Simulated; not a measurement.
# Ni4Li2Sn2, r2SCAN: a self-consistent calculation at fixed positions

Program: an electronic-structure code (development build), plane waves with its own PAW datasets. The cell is strained, with displaced atoms. It was generated, and needn't be a real material.

## Input

Lengths are in Å, energies in eV and positions fractional. Keys for the starting density, mixing and convergence are left out.

```yaml
crystal:
  lattice:
    - [-2.956771, 6.218756, 3.146388]
    - [2.957069, 0.048957, 3.048772]
    - [2.930163, 3.058143, 0.075863]
  atoms:
    - { symbol: Ni, position: [0.134685, 0.273085, 0.274801] }
    - { symbol: Ni, position: [0.585884, 0.827043, 0.328296] }
    - { symbol: Ni, position: [0.367068, 0.10928, 0.745401] }
    - { symbol: Ni, position: [0.860684, 0.673666, 0.69585] }
    - { symbol: Li, position: [0.252393, 0.744659, 0.512667] }
    - { symbol: Li, position: [0.762249, 0.19182, 0.422141] }
    - { symbol: Sn, position: [0.031547, 0.075566, 0.979404] }
    - { symbol: Sn, position: [0.509982, 0.52841, 0.987017] }
kpoints:
  mp_grid: { grid: [3, 5, 5], shift: [0.5, 0.5, 0.5] }
magnetization:
  spin_polarized: false
scf:
  occupations: { method: fermi_dirac }
  lower_state_search: "off"
hamiltonian:
  pseudopotentials: { kind: paw }
  xc: r2scan
basis:
  ecutwfc: 500
```

## Result

- Free energy: -35867.9006 eV per cell, -4483.4876 eV per atom (its zero depends on the PAW datasets)
- Energy extrapolated to zero smearing: -35867.8271 eV per cell
- Valence electrons: 106
- k-points at the start of the run: 38
- Spin: not polarised

Electrons near each atom are the smooth valence density's integral over a sphere (radii in Å: Ni 1.38, Li 1.40, Sn 1.40). The spheres may overlap, only waves up to 11 Å⁻¹ are summed, and the values aren't ionic charges.

| Atom | Electrons |
|---|---|
| Ni 1 | 17.98 |
| Ni 2 | 17.78 |
| Ni 3 | 17.80 |
| Ni 4 | 17.68 |
| Li 5 | 3.31 |
| Li 6 | 3.31 |
| Sn 7 | 12.77 |
| Sn 8 | 12.68 |

Long-wave Fourier components of the smooth valence density, as its integral over the cell times exp(-iG·r), in electrons:

| h k l | d, Å | Re | Im |
|---|---|---|---|
| 1 0 0 | 7.054 | -3.89 | -5.24 |
| 1 0 1 | 3.631 | -1.35 | -5.53 |
| 0 1 0 | 3.625 | 9.21 | -0.28 |
| 0 1 1 | 3.585 | -9.12 | -10.0 |
| 1 1 1 | 3.528 | 11.1 | -8.57 |
| 2 0 0 | 3.527 | 14.7 | -2.81 |
| 1 -1 0 | 3.456 | 29.1 | 2.23 |
| 0 0 1 | 3.414 | -0.26 | 2.16 |
| 2 0 1 | 3.070 | -32.7 | -7.04 |
| 1 1 0 | 3.033 | -32.0 | -20.4 |
| 1 -1 -1 | 2.943 | -31.9 | 1.61 |
| 2 1 1 | 2.850 | -1.44 | -2.84 |
| 2 -1 0 | 2.757 | 8.19 | -4.72 |
| 1 0 -1 | 2.713 | 3.53 | -6.19 |

This state isn't known to be the ground state.
